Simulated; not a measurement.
# Hg3Sr3F6, revPBE: a self-consistent calculation at fixed positions

Program: an electronic-structure code (development build), plane waves with its own PAW datasets. The cell is a known structure type with other elements put in, then strained and with its atoms displaced. It was generated, and needn't be a real material.

## Input

Lengths are in Å, energies in eV and positions fractional. Keys for the starting density, mixing and convergence are left out.

```yaml
crystal:
  lattice:
    - [3.880412, -0.06104, -0.03979]
    - [-1.993069, 3.285331, 0.034662]
    - [-0.197133, 0.084477, 18.792544]
  atoms:
    - { symbol: Hg, position: [0.4478, 0.114417, 0.665659] }
    - { symbol: Hg, position: [0.035015, 0.378757, 0.333597] }
    - { symbol: Hg, position: [0.605399, 0.607643, 0.0013] }
    - { symbol: Sr, position: [0.386066, 0.995882, 0.167009] }
    - { symbol: Sr, position: [0.953181, 0.348954, 0.828325] }
    - { symbol: Sr, position: [0.618297, 0.655676, 0.509585] }
    - { symbol: F, position: [0.572649, 0.594643, 0.101408] }
    - { symbol: F, position: [0.37253, 0.977814, 0.768418] }
    - { symbol: F, position: [0.037824, 0.401126, 0.43468] }
    - { symbol: F, position: [0.684099, 0.633375, 0.902313] }
    - { symbol: F, position: [0.012642, 0.387247, 0.231882] }
    - { symbol: F, position: [0.325038, 0.968152, 0.569524] }
kpoints:
  mp_grid: { grid: [6, 6, 1], shift: [0.5, 0.5, 0.5] }
magnetization:
  spin_polarized: false
scf:
  occupations: { method: gaussian, width: 0.0171 }
  lower_state_search: "off"
hamiltonian:
  pseudopotentials: { kind: paw }
  xc: revpbe
basis:
  ecutwfc: 420
```

## Result

- Free energy: -56976.8548 eV per cell, -4748.0712 eV per atom (its zero depends on the PAW datasets)
- Energy extrapolated to zero smearing: -56976.8545 eV per cell
- Valence electrons: 132
- k-points at the start of the run: 18
- Spin: not polarised

Electrons near each atom are the smooth valence density's integral over a sphere (radii in Å: Hg 1.40, Sr 1.40, F 0.96). The spheres may overlap, only waves up to 11 Å⁻¹ are summed, and the values aren't ionic charges.

| Atom | Electrons |
|---|---|
| Hg 1 | 19.02 |
| Hg 2 | 18.99 |
| Hg 3 | 19.06 |
| Sr 4 | 8.12 |
| Sr 5 | 8.13 |
| Sr 6 | 8.07 |
| F 7 | 6.84 |
| F 8 | 6.83 |
| F 9 | 6.81 |
| F 10 | 6.82 |
| F 11 | 6.83 |
| F 12 | 6.86 |

Long-wave Fourier components of the smooth valence density, as its integral over the cell times exp(-iG·r), in electrons:

| h k l | d, Å | Re | Im |
|---|---|---|---|
| 0 0 1 | 18.789 | -0.22 | 0.56 |
| 0 0 2 | 9.395 | -0.31 | -2.07 |
| 0 0 3 | 6.263 | 17.7 | 0.83 |
| 0 0 4 | 4.697 | -0.19 | -2.15 |
| 0 0 5 | 3.758 | 2.35 | 1.72 |
| 1 -1 0 | 3.379 | -8.76 | 0.14 |
| 1 -1 -1 | 3.339 | -0.51 | -1.49 |
| 1 -1 1 | 3.313 | 52.9 | -1.60 |
| 1 0 0 | 3.286 | -15.7 | -0.62 |
| 0 1 0 | 3.253 | -17.0 | -7.15 |
| 1 0 -1 | 3.244 | -15.4 | 44.5 |
| 1 0 1 | 3.229 | -14.4 | -6.83 |
| 0 1 1 | 3.210 | -17.5 | 43.0 |
| 1 -1 -2 | 3.203 | 62.7 | 2.41 |

This state isn't known to be the ground state.
